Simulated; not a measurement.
# Os2Au4, a composed functional: a self-consistent calculation at fixed positions

Program: an electronic-structure code (development build), plane waves with its own PAW datasets. The cell is a known structure type with other elements put in, at an estimated volume. It was generated, and needn't be a real material.

## Input

Lengths are in Å, energies in eV and positions fractional. Keys for the starting density, mixing and convergence are left out.

```yaml
crystal:
  lattice:
    - [4.89541569, 0.0, 0.0]
    - [0.0, 4.89541569, 0.0]
    - [0.0, 0.0, 4.89541569]
  atoms:
    - { symbol: Os, position: [0.0, 0.0, 0.0] }
    - { symbol: Os, position: [0.5, 0.5, 0.5] }
    - { symbol: Au, position: [0.25, 0.25, 0.25] }
    - { symbol: Au, position: [0.75, 0.75, 0.25] }
    - { symbol: Au, position: [0.25, 0.75, 0.75] }
    - { symbol: Au, position: [0.75, 0.25, 0.75] }
kpoints:
  mp_grid: { grid: [4, 4, 4], shift: [0.0, 0.0, 0.0] }
magnetization:
  spin_polarized: false
scf:
  occupations: { method: gaussian, width: 0.0715 }
  lower_state_search: "off"
hamiltonian:
  pseudopotentials: { kind: paw }
  xc:
    exchange: { pbe: { weight: 1.0, kappa: 1.012, mu: 0.1389 } }
    correlation: { pbe: { weight: 1.0, beta: 0.0442 } }
basis:
  ecutwfc: 420
```

## Result

- Free energy: -74685.0756 eV per cell, -12447.5126 eV per atom (its zero depends on the PAW datasets)
- Energy extrapolated to zero smearing: -74685.0746 eV per cell
- Valence electrons: 108
- k-points at the start of the run: 10
- Spin: not polarised

Electrons near each atom are the smooth valence density's integral over a sphere (radii in Å: Os 1.40, Au 1.40). The spheres may overlap, only waves up to 11 Å⁻¹ are summed, and the values aren't ionic charges.

| Atom | Electrons |
|---|---|
| Os 1 | 16.81 |
| Os 2 | 16.81 |
| Au 3 | 18.79 |
| Au 4 | 18.79 |
| Au 5 | 18.79 |
| Au 6 | 18.79 |

Long-wave Fourier components of the smooth valence density, as its integral over the cell times exp(-iG·r), in electrons:

| h k l | d, Å | Re | Im |
|---|---|---|---|
| 0 1 1 | 3.462 | 20.6 | 0.00 |
| 0 1 -1 | 3.462 | 20.6 | 0.00 |
| 1 0 1 | 3.462 | 20.6 | 0.00 |
| 1 0 -1 | 3.462 | 20.6 | 0.00 |
| 1 1 0 | 3.462 | 20.6 | 0.00 |
| 1 -1 0 | 3.462 | 20.6 | 0.00 |
| 1 1 1 | 2.826 | 0.00 | 44.1 |
| 1 1 -1 | 2.826 | 0.00 | -44.1 |
| 1 -1 1 | 2.826 | 0.00 | -44.1 |
| 1 -1 -1 | 2.826 | 0.00 | 44.1 |
| 0 0 2 | 2.448 | -23.2 | 0.00 |
| 0 2 0 | 2.448 | -23.2 | 0.00 |
| 2 0 0 | 2.448 | -23.2 | 0.00 |
| 1 1 2 | 1.998 | 10.4 | 0.00 |

This state isn't known to be the ground state.
